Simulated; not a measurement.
# Sn6Gd2, PBE: a self-consistent calculation at fixed positions

Program: an electronic-structure code (development build), plane waves with its own PAW datasets. The cell is strained, with displaced atoms. It was generated, and needn't be a real material.

## Input

Lengths are in Å, energies in eV and positions fractional. Keys for the starting density, mixing and convergence are left out.

```yaml
crystal:
  lattice:
    - [9.436827, 0.002684, -0.009142]
    - [0.001342, 4.694013, 0.002225]
    - [-0.004571, 0.002225, 4.715243]
  atoms:
    - { symbol: Sn, position: [0.994644, 0.359571, 0.475097] }
    - { symbol: Sn, position: [0.491927, 0.511517, 0.487754] }
    - { symbol: Sn, position: [0.25738, 0.009325, 0.465262] }
    - { symbol: Sn, position: [0.732945, 0.077972, 0.45378] }
    - { symbol: Sn, position: [0.241355, 0.548128, 0.050236] }
    - { symbol: Sn, position: [0.768091, 0.471594, 0.031258] }
    - { symbol: Gd, position: [0.996346, 0.054012, 0.006734] }
    - { symbol: Gd, position: [0.500488, 0.098722, 0.007685] }
kpoints:
  mp_grid: { grid: [2, 4, 4], shift: [0.5, 0.5, 0.5] }
magnetization:
  spin_polarized: true
scf:
  occupations: { method: fermi_dirac }
hamiltonian:
  pseudopotentials: { kind: paw }
  xc: pbe
basis:
  ecutwfc: 420
```

## Result

- Free energy: -54810.5039 eV per cell, -6851.3130 eV per atom (its zero depends on the PAW datasets)
- Energy extrapolated to zero smearing: -54810.4180 eV per cell
- Valence electrons: 120
- k-points at the start of the run: 16
- Spin: collinear
- Total spin moment of the cell: about 0.1 μB

Electrons near each atom are the smooth valence density's integral over a sphere (radii in Å: Sn 1.40, Gd 1.40). The spheres may overlap, only waves up to 11 Å⁻¹ are summed, and the values aren't ionic charges. The spin moments are the program's own, from other spheres that don't overlap.

| Atom | Electrons | Spin moment, μB |
|---|---|---|
| Sn 1 | 12.49 | -0.01 |
| Sn 2 | 12.28 | 0.02 |
| Sn 3 | 12.29 | 0.00 |
| Sn 4 | 12.38 | 0.01 |
| Sn 5 | 12.26 | 0.00 |
| Sn 6 | 12.35 | 0.00 |
| Gd 7 | 15.94 | 6.83 |
| Gd 8 | 15.81 | -6.87 |

Long-wave Fourier components of the smooth valence density, as its integral over the cell times exp(-iG·r), in electrons:

| h k l | d, Å | Re | Im |
|---|---|---|---|
| 1 0 0 | 9.437 | 0.21 | 0.09 |
| 2 0 0 | 4.718 | 6.60 | 2.35 |
| 0 0 1 | 4.715 | 6.13 | -14.8 |
| 0 1 0 | 4.694 | 5.95 | -24.9 |
| 1 0 -1 | 4.221 | 3.77 | 1.74 |
| 1 0 1 | 4.215 | 2.86 | 0.33 |
| 1 1 0 | 4.204 | 11.8 | -5.84 |
| 1 -1 0 | 4.202 | -7.21 | 4.09 |
| 2 0 -1 | 3.338 | 5.15 | -4.66 |
| 2 0 1 | 3.332 | 4.95 | 6.69 |
| 2 1 0 | 3.329 | 6.13 | -15.9 |
| 0 1 1 | 3.328 | -1.02 | 1.92 |
| 2 -1 0 | 3.327 | 5.39 | 10.4 |
| 0 1 -1 | 3.325 | 3.69 | 0.42 |

This state isn't known to be the ground state.
